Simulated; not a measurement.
# Au2O8Mn3, r2SCAN: a self-consistent calculation at fixed positions

Program: an electronic-structure code (development build), plane waves with its own PAW datasets. The cell is a known structure type with other elements put in, at an estimated volume. It was generated, and needn't be a real material.

## Input

Lengths are in Å, energies in eV and positions fractional. Keys for the starting density, mixing and convergence are left out.

```yaml
crystal:
  lattice:
    - [5.02218687, 2.91903254, 0.0]
    - [5.02218687, -2.91903254, 0.0]
    - [1.17505167, 0.0, -4.95149778]
  atoms:
    - { symbol: Au, position: [0.2803, 0.2803, 0.5693] }
    - { symbol: Au, position: [0.7197, 0.7197, 0.4307] }
    - { symbol: O, position: [0.346, 0.8916, 0.6335] }
    - { symbol: O, position: [0.1084, 0.654, 0.3665] }
    - { symbol: O, position: [0.654, 0.1084, 0.3665] }
    - { symbol: O, position: [0.8916, 0.346, 0.6335] }
    - { symbol: O, position: [0.1021, 0.1021, 0.1366] }
    - { symbol: O, position: [0.8979, 0.8979, 0.8634] }
    - { symbol: O, position: [0.3964, 0.3964, 0.8887] }
    - { symbol: O, position: [0.6036, 0.6036, 0.1113] }
    - { symbol: Mn, position: [0.2589, 0.7411, 0.0] }
    - { symbol: Mn, position: [0.7411, 0.2589, 0.0] }
    - { symbol: Mn, position: [0.0, 0.0, 0.5] }
kpoints:
  mp_grid: { grid: [4, 4, 4], shift: [0.0, 0.0, 0.5] }
magnetization:
  spin_polarized: false
scf:
  occupations: { method: fermi_dirac, width: 0.0358 }
  lower_state_search: "off"
hamiltonian:
  pseudopotentials: { kind: paw }
  xc: r2scan
basis:
  ecutwfc: 500
```

## Result

- Free energy: -42575.7085 eV per cell, -3275.0545 eV per atom (its zero depends on the PAW datasets)
- Energy extrapolated to zero smearing: -42575.6695 eV per cell
- Valence electrons: 131
- k-points at the start of the run: 20
- Spin: not polarised

Electrons near each atom are the smooth valence density's integral over a sphere (radii in Å: Au 1.40, O 0.95, Mn 1.40). The spheres may overlap, only waves up to 11 Å⁻¹ are summed, and the values aren't ionic charges.

| Atom | Electrons |
|---|---|
| Au 1 | 18.11 |
| Au 2 | 18.11 |
| O 3 | 5.73 |
| O 4 | 5.73 |
| O 5 | 5.73 |
| O 6 | 5.73 |
| O 7 | 5.64 |
| O 8 | 5.64 |
| O 9 | 5.62 |
| O 10 | 5.62 |
| Mn 11 | 15.29 |
| Mn 12 | 15.29 |
| Mn 13 | 15.43 |

Long-wave Fourier components of the smooth valence density, as its integral over the cell times exp(-iG·r), in electrons:

| h k l | d, Å | Re | Im |
|---|---|---|---|
| 0 1 0 | 5.012 | 7.75 | 0.00 |
| 1 0 0 | 5.012 | 7.75 | 0.00 |
| 0 0 1 | 4.952 | -14.4 | 0.00 |
| 1 1 0 | 4.886 | 16.8 | 0.00 |
| 1 1 1 | 3.966 | 35.0 | 0.00 |
| 0 1 1 | 3.752 | 1.64 | 0.00 |
| 1 0 1 | 3.752 | 1.64 | 0.00 |
| 0 1 -1 | 3.331 | -21.0 | 0.00 |
| 1 0 -1 | 3.331 | -21.0 | 0.00 |
| 1 1 -1 | 3.135 | 35.9 | 0.00 |
| 1 -1 0 | 2.919 | 13.7 | 0.00 |
| 1 2 0 | 2.845 | 19.5 | 0.00 |
| 2 1 0 | 2.845 | 19.5 | 0.00 |
| 1 2 1 | 2.714 | -26.7 | 0.00 |

This state isn't known to be the ground state.
